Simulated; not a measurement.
# Lu2NaS4, PBE: a self-consistent calculation at fixed positions

Program: an electronic-structure code (development build), plane waves with its own PAW datasets. The cell is a crystal's, with a point defect. It was generated, and needn't be a real material.

## Input

Lengths are in Å, energies in eV and positions fractional. Keys for the starting density, mixing and convergence are left out.

```yaml
crystal:
  lattice:
    - [5.770363, 3.369028, 0.084901]
    - [-1.97478, 3.457928, -0.012316]
    - [0.108324, -2.266924, 6.842542]
  atoms:
    - { symbol: Lu, position: [0.266839, 0.799543, 0.499036] }
    - { symbol: Lu, position: [0.753928, 0.295324, 0.475787] }
    - { symbol: Na, position: [0.481229, 0.532125, 0.007183] }
    - { symbol: S, position: [0.114426, 0.41265, 0.739401] }
    - { symbol: S, position: [0.609645, 0.87322, 0.719039] }
    - { symbol: S, position: [0.375192, 0.161908, 0.264527] }
    - { symbol: S, position: [0.906682, 0.617861, 0.276264] }
kpoints:
  mp_grid: { grid: [3, 5, 3], shift: [0.5, 0.0, 0.0] }
magnetization:
  spin_polarized: false
scf:
  occupations: { method: fermi_dirac }
  lower_state_search: "off"
hamiltonian:
  pseudopotentials: { kind: paw }
  xc: pbe
basis:
  ecutwfc: 420
```

## Result

- Free energy: -34570.2362 eV per cell, -4938.6052 eV per atom (its zero depends on the PAW datasets)
- Energy extrapolated to zero smearing: -34570.1607 eV per cell
- Valence electrons: 83
- k-points at the start of the run: 23
- Spin: not polarised

Electrons near each atom are the smooth valence density's integral over a sphere (radii in Å: Lu 1.40, Na 1.40, S 1.32). The spheres may overlap, only waves up to 11 Å⁻¹ are summed, and the values aren't ionic charges.

| Atom | Electrons |
|---|---|
| Lu 1 | 22.82 |
| Lu 2 | 22.81 |
| Na 3 | 8.23 |
| S 4 | 5.18 |
| S 5 | 5.31 |
| S 6 | 5.34 |
| S 7 | 5.33 |

Long-wave Fourier components of the smooth valence density, as its integral over the cell times exp(-iG·r), in electrons:

| h k l | d, Å | Re | Im |
|---|---|---|---|
| 0 0 1 | 6.849 | -39.6 | -3.95 |
| 1 0 0 | 6.620 | -9.36 | -1.76 |
| 1 0 -1 | 5.122 | -8.30 | -0.97 |
| 1 0 1 | 4.465 | -3.22 | -1.48 |
| 0 1 -1 | 3.830 | -3.58 | -0.42 |
| 0 1 0 | 3.817 | -7.92 | 1.38 |
| 0 0 2 | 3.424 | 30.5 | 5.12 |
| 1 1 -1 | 3.384 | -25.4 | 15.3 |
| 1 -1 0 | 3.350 | -30.0 | -6.25 |
| 2 0 0 | 3.310 | -26.7 | 6.24 |
| 1 1 0 | 3.265 | 28.4 | -12.0 |
| 1 -1 1 | 3.250 | 29.0 | 11.7 |
| 1 0 -2 | 3.226 | -3.55 | -2.59 |
| 2 0 -1 | 3.153 | 29.6 | -5.23 |

This state isn't known to be the ground state.
